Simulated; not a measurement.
# Te2Rb4O6, a composed functional: a self-consistent calculation at fixed positions

Program: an electronic-structure code (development build), plane waves with its own PAW datasets. The cell is strained, with displaced atoms. It was generated, and needn't be a real material.

## Input

Lengths are in Å, energies in eV and positions fractional. Keys for the starting density, mixing and convergence are left out.

```yaml
crystal:
  lattice:
    - [-0.042057, 6.676147, 0.032356]
    - [5.672894, -3.374549, 0.007735]
    - [-0.031869, -0.037399, -7.720543]
  atoms:
    - { symbol: Te, position: [0.334842, 0.674804, 0.656289] }
    - { symbol: Te, position: [0.652129, 0.313611, 0.338264] }
    - { symbol: Rb, position: [0.672625, 0.344619, 0.867596] }
    - { symbol: Rb, position: [0.323307, 0.677132, 0.117241] }
    - { symbol: O, position: [0.763154, 0.521052, 0.571389] }
    - { symbol: O, position: [0.228872, 0.444169, 0.440936] }
    - { symbol: Rb, position: [0.989309, 0.995082, 0.499148] }
    - { symbol: Rb, position: [0.974249, 0.976635, 0.997657] }
    - { symbol: O, position: [0.175332, 0.787885, 0.774811] }
    - { symbol: O, position: [0.381063, 0.1836, 0.235791] }
    - { symbol: O, position: [0.815677, 0.182299, 0.210548] }
    - { symbol: O, position: [0.618798, 0.800561, 0.77415] }
kpoints:
  mp_grid: { grid: [3, 3, 3], shift: [0.0, 0.0, 0.5] }
magnetization:
  spin_polarized: false
scf:
  occupations: { method: methfessel_paxton, width: 0.0133 }
  lower_state_search: "off"
hamiltonian:
  pseudopotentials: { kind: paw }
  xc: { exchange: r2scan, correlation: pbe }
basis:
  ecutwfc: 500
```

## Result

- Free energy: -30506.1338 eV per cell, -2542.1778 eV per atom (its zero depends on the PAW datasets)
- Energy extrapolated to zero smearing: -30506.1338 eV per cell
- Valence electrons: 104
- k-points at the start of the run: 14
- Spin: not polarised

Electrons near each atom are the smooth valence density's integral over a sphere (radii in Å: Te 1.40, Rb 1.40, O 0.95). The spheres may overlap, only waves up to 11 Å⁻¹ are summed, and the values aren't ionic charges.

| Atom | Electrons |
|---|---|
| Te 1 | 14.62 |
| Te 2 | 14.68 |
| Rb 3 | 7.50 |
| Rb 4 | 7.47 |
| O 5 | 5.54 |
| O 6 | 5.54 |
| Rb 7 | 7.50 |
| Rb 8 | 7.50 |
| O 9 | 5.73 |
| O 10 | 5.82 |
| O 11 | 5.64 |
| O 12 | 5.72 |

Long-wave Fourier components of the smooth valence density, as its integral over the cell times exp(-iG·r), in electrons:

| h k l | d, Å | Re | Im |
|---|---|---|---|
| 0 0 1 | 7.720 | -11.8 | 0.73 |
| 1 -1 0 | 5.780 | -10.1 | -0.15 |
| 1 0 0 | 5.716 | -9.09 | 1.25 |
| 0 1 0 | 5.651 | -7.63 | 0.66 |
| 1 -1 -1 | 4.636 | 7.82 | 0.15 |
| 1 0 -1 | 4.622 | -5.49 | 0.85 |
| 1 -1 1 | 4.618 | -8.46 | 0.30 |
| 0 1 -1 | 4.579 | 44.6 | 5.39 |
| 1 0 1 | 4.566 | 9.02 | 2.40 |
| 0 1 1 | 4.542 | -20.0 | -0.85 |
| 0 0 2 | 3.860 | -10.8 | -0.94 |
| 2 -1 0 | 3.338 | 30.7 | 3.27 |
| 1 -2 0 | 3.299 | 35.9 | 1.40 |
| 1 1 0 | 3.263 | 35.3 | 2.97 |

This state isn't known to be the ground state.
